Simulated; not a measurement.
# Mn2Sn2Sr2VF3K, PBE: a self-consistent calculation at fixed positions

Program: an electronic-structure code (development build), plane waves with its own PAW datasets. The cell is a stack of two films. It was generated, and needn't be a real material.

## Input

Lengths are in Å, energies in eV and positions fractional. Keys for the starting density, mixing and convergence are left out.

```yaml
crystal:
  lattice:
    - [4.398813, 0.001922, 0.016099]
    - [-0.001922, -4.460109, 0.005141]
    - [0.047353, -0.015122, 13.139628]
  symmetry: { detect: false, time_reversal: true }
  atoms:
    - { symbol: Mn, position: [0.117294, 0.099582, 0.346765], spin: 4.5 }
    - { symbol: Mn, position: [0.625105, 0.575307, 0.339761], spin: 4.5 }
    - { symbol: Sn, position: [0.637109, 0.147005, 0.105513] }
    - { symbol: Sn, position: [0.131953, 0.615494, 0.559439] }
    - { symbol: Sr, position: [0.611994, 0.150662, 0.488922] }
    - { symbol: Sr, position: [0.14851, 0.626411, 0.199266] }
    - { symbol: V, position: [0.36182, 0.111642, 0.783192], spin: 2.0 }
    - { symbol: F, position: [0.381046, 0.588614, 0.782296] }
    - { symbol: F, position: [0.875157, 0.080003, 0.7748] }
    - { symbol: F, position: [0.385287, 0.06716, 0.910379] }
    - { symbol: K, position: [0.890125, 0.609506, 0.917932] }
kpoints:
  mp_grid: { grid: [4, 4, 2], shift: [0.5, 0.5, 0.5] }
magnetization:
  spin_polarized: true
scf:
  occupations: { method: fermi_dirac }
  lower_state_search: standard
hamiltonian:
  pseudopotentials: { kind: paw }
  xc: pbe
basis:
  ecutwfc: 420
```

## Result

- Free energy: -33808.5838 eV per cell, -3073.5076 eV per atom (its zero depends on the PAW datasets)
- Energy extrapolated to zero smearing: -33808.4427 eV per cell
- Valence electrons: 121
- k-points at the start of the run: 16
- Spin: collinear
- Total spin moment of the cell: about 2.8 μB

Electrons near each atom are the smooth valence density's integral over a sphere (radii in Å: Mn 1.40, Sn 1.40, Sr 1.40, V 1.40, F 0.96, K 1.40). The spheres may overlap, only waves up to 11 Å⁻¹ are summed, and the values aren't ionic charges. The spin moments are the program's own, from other spheres that don't overlap.

| Atom | Electrons | Spin moment, μB |
|---|---|---|
| Mn 1 | 14.01 | 3.82 |
| Mn 2 | 14.03 | -3.69 |
| Sn 3 | 12.15 | 0.03 |
| Sn 4 | 12.15 | -0.03 |
| Sr 5 | 8.23 | 0.00 |
| Sr 6 | 8.20 | 0.00 |
| V 7 | 12.62 | 1.65 |
| F 8 | 6.68 | 0.01 |
| F 9 | 6.67 | 0.01 |
| F 10 | 6.80 | 0.04 |
| K 11 | 7.83 | 0.00 |

Long-wave Fourier components of the smooth valence density, as its integral over the cell times exp(-iG·r), in electrons:

| h k l | d, Å | Re | Im |
|---|---|---|---|
| 0 0 1 | 13.139 | -6.24 | -3.61 |
| 0 0 2 | 6.570 | -13.4 | 23.2 |
| 0 1 0 | 4.460 | 5.29 | -8.37 |
| 1 0 0 | 4.399 | -6.82 | -7.85 |
| 0 0 3 | 4.380 | -9.59 | -8.64 |
| 0 1 1 | 4.226 | 9.57 | 1.72 |
| 0 1 -1 | 4.220 | 8.47 | -11.6 |
| 1 0 1 | 4.180 | 3.45 | 2.84 |
| 1 0 -1 | 4.162 | -18.5 | 9.07 |
| 0 1 2 | 3.694 | -0.34 | 6.35 |
| 0 1 -2 | 3.686 | -5.66 | -3.84 |
| 1 0 2 | 3.667 | 5.14 | 6.18 |
| 1 0 -2 | 3.643 | 0.17 | 12.8 |
| 0 0 4 | 3.285 | -7.46 | -26.9 |

This state isn't known to be the ground state.
